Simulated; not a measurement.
# Ta4Co8, a composed functional: a self-consistent calculation at fixed positions

Program: an electronic-structure code (development build), plane waves with its own PAW datasets. The cell is disordered. It was generated, and needn't be a real material.

## Input

Lengths are in Å, energies in eV and positions fractional. Keys for the starting density, mixing and convergence are left out.

```yaml
crystal:
  lattice:
    - [4.462228, -1.379443, 0.458138]
    - [0.285762, 5.698445, 0.343315]
    - [-0.533115, -0.101344, 6.28457]
  atoms:
    - { symbol: Ta, position: [0.209656, 0.564516, 0.701823] }
    - { symbol: Ta, position: [0.460548, 0.211123, 0.861642] }
    - { symbol: Ta, position: [0.440725, 0.562515, 0.140729] }
    - { symbol: Ta, position: [0.806376, 0.283033, 0.454337] }
    - { symbol: Co, position: [0.04199, 0.785968, 0.048768] }
    - { symbol: Co, position: [0.719297, 0.986922, 0.170613] }
    - { symbol: Co, position: [0.200798, 0.129087, 0.215167] }
    - { symbol: Co, position: [0.945788, 0.349292, 0.026374] }
    - { symbol: Co, position: [0.239249, 0.99361, 0.54845] }
    - { symbol: Co, position: [0.737121, 0.668503, 0.785094] }
    - { symbol: Co, position: [0.87462, 0.726967, 0.397629] }
    - { symbol: Co, position: [0.912061, 0.068806, 0.783991] }
kpoints:
  mp_grid: { grid: [4, 3, 3], shift: [0.5, 0.5, 0.0] }
magnetization:
  spin_polarized: false
scf:
  occupations: { method: fermi_dirac }
  lower_state_search: "off"
hamiltonian:
  pseudopotentials: { kind: paw }
  xc: { exchange: { pbe: 0.19, slater: 0.81 }, correlation: pbe }
basis:
  ecutwfc: 420
```

## Result

- Free energy: -79052.4045 eV per cell, -6587.7004 eV per atom (its zero depends on the PAW datasets)
- Energy extrapolated to zero smearing: -79052.1318 eV per cell
- Valence electrons: 188
- k-points at the start of the run: 18
- Spin: not polarised

Electrons near each atom are the smooth valence density's integral over a sphere (radii in Å: Ta 1.40, Co 1.39). The spheres may overlap, only waves up to 11 Å⁻¹ are summed, and the values aren't ionic charges.

| Atom | Electrons |
|---|---|
| Ta 1 | 11.37 |
| Ta 2 | 11.55 |
| Ta 3 | 11.33 |
| Ta 4 | 11.28 |
| Co 5 | 17.31 |
| Co 6 | 17.34 |
| Co 7 | 17.43 |
| Co 8 | 17.51 |
| Co 9 | 17.03 |
| Co 10 | 17.26 |
| Co 11 | 17.06 |
| Co 12 | 17.42 |

Long-wave Fourier components of the smooth valence density, as its integral over the cell times exp(-iG·r), in electrons:

| h k l | d, Å | Re | Im |
|---|---|---|---|
| 0 0 1 | 6.300 | 20.9 | -3.25 |
| 0 1 0 | 5.543 | 21.2 | 3.24 |
| 1 0 0 | 4.554 | 40.4 | 13.7 |
| 0 1 1 | 4.260 | -8.11 | -16.3 |
| 0 1 -1 | 4.070 | -5.26 | 3.18 |
| 1 -1 0 | 4.026 | 21.1 | -12.4 |
| 1 0 1 | 3.748 | 2.69 | 4.27 |
| 1 0 -1 | 3.636 | 8.66 | 8.65 |
| 1 -1 -1 | 3.401 | 0.25 | 18.5 |
| 1 -1 1 | 3.385 | -0.32 | 17.4 |
| 1 1 0 | 3.165 | -3.69 | -1.59 |
| 0 0 2 | 3.150 | -7.50 | -12.2 |
| 1 1 1 | 2.885 | 6.56 | 19.8 |
| 0 1 2 | 2.795 | -10.0 | -9.99 |

This state isn't known to be the ground state.
